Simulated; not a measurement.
# Ce2Co6Si4, r2SCAN +U: a self-consistent calculation at fixed positions

Program: an electronic-structure code (development build), plane waves with its own PAW datasets. The cell is a known structure type with other elements put in, at an estimated volume. It was generated, and needn't be a real material.

## Input

Lengths are in Å, energies in eV and positions fractional. Keys for the starting density, mixing and convergence are left out.

```yaml
crystal:
  lattice:
    - [0.0, 0.0, 5.396911]
    - [3.460524, -4.690577, 2.698456]
    - [3.460524, 4.690577, -2.698456]
  atoms:
    - { symbol: Ce, position: [0.9701, 0.75, 0.25] }
    - { symbol: Ce, position: [0.0299, 0.25, 0.75] }
    - { symbol: Co, position: [0.0, 0.2817, 0.2817] }
    - { symbol: Co, position: [0.5, 0.2183, 0.2183] }
    - { symbol: Co, position: [0.0, 0.7183, 0.7183] }
    - { symbol: Co, position: [0.5, 0.7817, 0.7817] }
    - { symbol: Co, position: [0.5, 0.0, 0.5] }
    - { symbol: Co, position: [0.5, 0.5, 0.0] }
    - { symbol: Si, position: [0.2705, 0.9251, 0.0749] }
    - { symbol: Si, position: [0.6207, 0.5749, 0.4251] }
    - { symbol: Si, position: [0.7295, 0.0749, 0.9251] }
    - { symbol: Si, position: [0.3793, 0.4251, 0.5749] }
kpoints:
  mp_grid: { grid: [4, 3, 3], shift: [0.0, 0.5, 0.5] }
magnetization:
  spin_polarized: false
scf:
  occupations: { method: fermi_dirac, width: 0.0727 }
hamiltonian:
  pseudopotentials: { kind: paw }
  xc: r2scan
  hubbard:
    projectors: all-electron-ortho-atomic
    sites:
      - { species: Ce, l: f, u_eff: 3.73 }
      - { species: Co, l: d, u_eff: 4.92 }
basis:
  ecutwfc: 500
```

## Result

- Free energy: -46505.9732 eV per cell, -3875.4978 eV per atom (its zero depends on the PAW datasets)
- Energy extrapolated to zero smearing: -46505.8933 eV per cell
- Valence electrons: 142
- k-points at the start of the run: 19 (the crystal's symmetry wasn't imposed)
- Spin: not polarised

Electrons near each atom are the smooth valence density's integral over a sphere (radii in Å: Ce 1.40, Co 1.39, Si 1.40). The spheres may overlap, only waves up to 11 Å⁻¹ are summed, and the values aren't ionic charges.

| Atom | Electrons |
|---|---|
| Ce 1 | 9.27 |
| Ce 2 | 9.27 |
| Co 3 | 17.17 |
| Co 4 | 17.17 |
| Co 5 | 17.17 |
| Co 6 | 17.17 |
| Co 7 | 16.99 |
| Co 8 | 16.99 |
| Si 9 | 3.79 |
| Si 10 | 3.79 |
| Si 11 | 3.79 |
| Si 12 | 3.79 |

Eigenvalues of the Hubbard occupation matrices (for one spin):

- Ce 1 4f: 0.01 0.01 0.02 0.02 0.03 0.03 0.32
- Ce 2 4f: 0.01 0.01 0.02 0.02 0.03 0.03 0.32
- Co 3 3d: 0.62 0.77 0.83 0.90 0.93
- Co 4 3d: 0.62 0.77 0.83 0.90 0.93
- Co 5 3d: 0.62 0.77 0.83 0.91 0.93
- Co 6 3d: 0.62 0.78 0.82 0.90 0.93
- Co 7 3d: 0.55 0.82 0.83 0.91 0.93
- Co 8 3d: 0.55 0.82 0.83 0.91 0.93

Long-wave Fourier components of the smooth valence density, as its integral over the cell times exp(-iG·r), in electrons:

| h k l | d, Å | Re | Im |
|---|---|---|---|
| 0 1 -1 | 4.691 | 20.1 | 0.00 |
| 1 1 -1 | 4.678 | 18.8 | 0.00 |
| 1 0 0 | 4.678 | -18.8 | 0.00 |
| 1 0 -1 | 4.256 | -11.4 | 0.00 |
| 1 1 0 | 4.256 | -11.4 | 0.00 |
| 0 1 1 | 3.461 | -60.0 | 0.00 |
| 1 1 -2 | 3.152 | -7.54 | 0.01 |
| 1 2 -1 | 3.152 | -7.54 | -0.01 |
| 1 0 1 | 3.152 | -7.54 | -0.01 |
| 1 -1 0 | 3.152 | -7.54 | 0.01 |
| 0 0 2 | 2.785 | -26.4 | 0.00 |
| 0 2 0 | 2.785 | -26.4 | 0.00 |
| 1 0 -2 | 2.782 | -30.6 | 0.00 |
| 1 2 0 | 2.782 | -30.6 | 0.00 |

This state isn't known to be the ground state.
